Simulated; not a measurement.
# B5Dy, a composed functional: a self-consistent calculation at fixed positions

Program: an electronic-structure code (development build), plane waves with its own PAW datasets. The cell is a known structure type with other elements put in, at an estimated volume. It was generated, and needn't be a real material.

## Input

Lengths are in Å, energies in eV and positions fractional. Keys for the starting density, mixing and convergence are left out.

```yaml
crystal:
  lattice:
    - [2.17412536, 3.76569222, 0.0]
    - [-2.17412536, 3.76569222, 0.0]
    - [0.0, 0.0, 3.63833275]
  atoms:
    - { symbol: B, position: [0.3333, 0.3334, 0.0] }
    - { symbol: B, position: [0.6666, 0.6667, 0.0] }
    - { symbol: B, position: [0.5, 0.5, 0.5] }
    - { symbol: B, position: [0.5, 0.0, 0.5] }
    - { symbol: B, position: [0.0, 0.5, 0.5] }
    - { symbol: Dy, position: [0.0, 0.0, 0.0] }
kpoints:
  mp_grid: { grid: [3, 3, 3], shift: [0, 0, 0] }
magnetization:
  spin_polarized: false
scf:
  occupations: { method: fermi_dirac }
hamiltonian:
  pseudopotentials: { kind: paw }
  xc:
    exchange: pbe
    correlation: pbe
    exx: { coeff: 0.27, omega: 0.249 }
basis:
  ecutwfc: 420
```

## Result

The hybrid ran on the mesh above. Its free energy and density were then corrected to a 5×5×5 mesh, by adding the change that a PBE run showed between the two meshes.

- Free energy: -11374.2921 eV per cell, -1895.7154 eV per atom (its zero depends on the PAW datasets)
- Valence electrons: 35
- Spin: not polarised

Electrons near each atom are the smooth valence density's integral over a sphere (radii in Å: B 1.15, Dy 1.40). The spheres may overlap, only waves up to 11 Å⁻¹ are summed, and the values aren't ionic charges.

| Atom | Electrons |
|---|---|
| B 1 | 2.64 |
| B 2 | 2.64 |
| B 3 | 2.61 |
| B 4 | 2.61 |
| B 5 | 2.62 |
| Dy 6 | 18.25 |

Long-wave Fourier components of the smooth valence density, as its integral over the cell times exp(-iG·r), in electrons:

| h k l | d, Å | Re | Im |
|---|---|---|---|
| 0 1 0 | 3.766 | 11.1 | 0.00 |
| 1 0 0 | 3.766 | 11.1 | 0.00 |
| 1 1 0 | 3.766 | 11.1 | 0.00 |
| 0 0 1 | 3.638 | 12.7 | 0.00 |
| 0 1 1 | 2.617 | 11.3 | 0.00 |
| 0 1 -1 | 2.617 | 11.3 | 0.00 |
| 1 0 1 | 2.617 | 11.3 | 0.00 |
| 1 0 -1 | 2.617 | 11.3 | 0.00 |
| 1 1 1 | 2.617 | 11.3 | 0.00 |
| 1 1 -1 | 2.617 | 11.3 | 0.00 |
| 1 -1 0 | 2.174 | 9.90 | 0.00 |
| 1 2 0 | 2.174 | 9.97 | 0.00 |
| 2 1 0 | 2.174 | 9.90 | 0.00 |
| 0 2 0 | 1.883 | 8.41 | 0.00 |

A later search on this cell and these settings reached a state 90 meV per atom lower, so the state above isn't the ground state.
